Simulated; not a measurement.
# Au2Ga2, HSE06: a self-consistent calculation at fixed positions

Program: an electronic-structure code (development build), plane waves with its own PAW datasets. The cell is a known structure type with other elements put in, then strained and with its atoms displaced. It was generated, and needn't be a real material.

## Input

Lengths are in Å, energies in eV and positions fractional. Keys for the starting density, mixing and convergence are left out.

```yaml
crystal:
  lattice:
    - [1.974372, 3.546457, 0.03493]
    - [-2.039928, 3.584306, 0.016286]
    - [0.023822, 0.037781, 5.061363]
  atoms:
    - { symbol: Au, position: [0.009389, 0.992417, 0.991169] }
    - { symbol: Au, position: [0.011625, 0.999255, 0.501779] }
    - { symbol: Ga, position: [0.327839, 0.339713, 0.240806] }
    - { symbol: Ga, position: [0.660561, 0.672468, 0.746719] }
kpoints:
  mp_grid: { grid: [3, 3, 2], shift: [0, 0, 0] }
magnetization:
  spin_polarized: false
scf:
  occupations: { method: fermi_dirac, width: 0.0109 }
hamiltonian:
  pseudopotentials: { kind: paw }
  xc: hse06
basis:
  ecutwfc: 420
```

## Result

The hybrid ran on the mesh above. Its free energy and density were then corrected to a 5×5×4 mesh, by adding the change that a PBE run showed between the two meshes.

- Free energy: -33871.7571 eV per cell, -8467.9393 eV per atom (its zero depends on the PAW datasets)
- Valence electrons: 64
- k-points at the start of the run: 10
- Spin: not polarised

Electrons near each atom are the smooth valence density's integral over a sphere (radii in Å: Au 1.40, Ga 1.40). The spheres may overlap, only waves up to 11 Å⁻¹ are summed, and the values aren't ionic charges.

| Atom | Electrons |
|---|---|
| Au 1 | 18.24 |
| Au 2 | 18.21 |
| Ga 3 | 11.98 |
| Ga 4 | 12.03 |

Long-wave Fourier components of the smooth valence density, as its integral over the cell times exp(-iG·r), in electrons:

| h k l | d, Å | Re | Im |
|---|---|---|---|
| 0 0 1 | 5.061 | 0.39 | 1.07 |
| 1 1 0 | 3.565 | 16.9 | -1.05 |
| 0 1 0 | 3.526 | 16.7 | 1.08 |
| 1 0 0 | 3.470 | 16.4 | -2.10 |
| 1 1 1 | 2.935 | 15.3 | 2.00 |
| 0 1 -1 | 2.894 | 15.1 | -1.44 |
| 1 1 -1 | 2.894 | -15.5 | 0.53 |
| 0 1 1 | 2.892 | -15.5 | 1.23 |
| 1 0 1 | 2.883 | -15.3 | -0.26 |
| 1 0 -1 | 2.841 | 14.9 | -0.63 |
| 0 0 2 | 2.530 | 3.19 | -0.42 |
| 1 1 2 | 2.078 | 22.5 | 0.64 |
| 1 2 0 | 2.062 | 28.8 | -0.77 |
| 1 0 2 | 2.060 | 21.3 | 0.44 |

This state isn't known to be the ground state.
